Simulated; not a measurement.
# F12Cu2Sn2, PBE +U: a self-consistent calculation at fixed positions

Program: an electronic-structure code (development build), plane waves with its own PAW datasets. The cell matches entry 1537437 of the Crystallography Open Database, at 0.963 times its volume per atom.

## Input

Lengths are in Å, energies in eV and positions fractional. Keys for the starting density, mixing and convergence are left out.

```yaml
crystal:
  lattice:
    - [0.0, 2.92486113, 9.0984334]
    - [-2.53300993, -1.46244044, 9.0984334]
    - [2.53300993, -1.46244044, 9.0984334]
  atoms:
    - { symbol: F, position: [0.1055, 0.7035, 0.3155] }
    - { symbol: F, position: [0.6055, 0.2035, 0.8155] }
    - { symbol: F, position: [0.3155, 0.1055, 0.7035] }
    - { symbol: F, position: [0.8155, 0.6055, 0.2035] }
    - { symbol: F, position: [0.2035, 0.8155, 0.6055] }
    - { symbol: F, position: [0.7035, 0.3155, 0.1055] }
    - { symbol: F, position: [0.3945, 0.7965, 0.1845] }
    - { symbol: F, position: [0.8945, 0.2965, 0.6845] }
    - { symbol: F, position: [0.1845, 0.3945, 0.7965] }
    - { symbol: F, position: [0.6845, 0.8945, 0.2965] }
    - { symbol: F, position: [0.2965, 0.6845, 0.8945] }
    - { symbol: F, position: [0.7965, 0.1845, 0.3945] }
    - { symbol: Cu, position: [0.25, 0.25, 0.25] }
    - { symbol: Cu, position: [0.75, 0.75, 0.75] }
    - { symbol: Sn, position: [0.0, 0.0, 0.0] }
    - { symbol: Sn, position: [0.5, 0.5, 0.5] }
kpoints:
  mp_grid: { grid: [4, 4, 4], shift: [0.0, 0.0, 0.0] }
magnetization:
  spin_polarized: true
scf:
  occupations: { method: gaussian, width: 0.0423 }
hamiltonian:
  pseudopotentials: { kind: paw }
  xc: pbe
  hubbard: { projectors: atomic, sites: [{ species: Cu, l: d, u_eff: 6.73 }] }
basis:
  ecutwfc: 420
```

## Result

- Free energy: -34993.1704 eV per cell, -2187.0731 eV per atom (its zero depends on the PAW datasets)
- Energy extrapolated to zero smearing: -34993.1704 eV per cell
- Valence electrons: 150
- k-points at the start of the run: 36 (the crystal's symmetry wasn't imposed)
- Spin: collinear
- Total spin moment of the cell: about 2.0 μB

Electrons near each atom are the smooth valence density's integral over a sphere (radii in Å: F 0.96, Cu 1.40, Sn 1.40). The spheres may overlap, only waves up to 11 Å⁻¹ are summed, and the values aren't ionic charges. The spin moments are the program's own, from other spheres that don't overlap.

| Atom | Electrons | Spin moment, μB |
|---|---|---|
| F 1 | 6.71 | 0.05 |
| F 2 | 6.71 | 0.05 |
| F 3 | 6.72 | 0.01 |
| F 4 | 6.72 | 0.01 |
| F 5 | 6.72 | 0.02 |
| F 6 | 6.72 | 0.02 |
| F 7 | 6.71 | 0.05 |
| F 8 | 6.71 | 0.05 |
| F 9 | 6.72 | 0.01 |
| F 10 | 6.72 | 0.01 |
| F 11 | 6.72 | 0.02 |
| F 12 | 6.72 | 0.02 |
| Cu 13 | 17.58 | 0.82 |
| Cu 14 | 17.58 | 0.82 |
| Sn 15 | 13.23 | 0.00 |
| Sn 16 | 13.23 | 0.00 |

Long-wave Fourier components of the smooth valence density, as its integral over the cell times exp(-iG·r), in electrons:

| h k l | d, Å | Re | Im |
|---|---|---|---|
| 2 2 2 | 4.549 | -11.4 | 0.00 |
| 0 1 1 | 4.177 | -0.25 | 0.00 |
| 1 1 0 | 4.177 | -0.19 | 0.00 |
| 1 0 1 | 4.177 | -0.09 | 0.00 |
| 1 2 1 | 3.690 | 41.1 | 0.00 |
| 1 1 2 | 3.690 | 41.3 | 0.00 |
| 2 1 1 | 3.690 | 41.1 | 0.00 |
| 2 3 3 | 2.693 | 48.9 | 0.00 |
| 3 3 2 | 2.693 | 48.7 | 0.00 |
| 3 2 3 | 2.693 | 48.8 | 0.00 |
| 0 1 -1 | 2.533 | 14.1 | 0.00 |
| 1 0 -1 | 2.533 | 14.2 | 0.00 |
| 1 -1 0 | 2.533 | 14.1 | 0.00 |
| 3 4 3 | 2.318 | -21.3 | 0.00 |

This state isn't known to be the ground state.
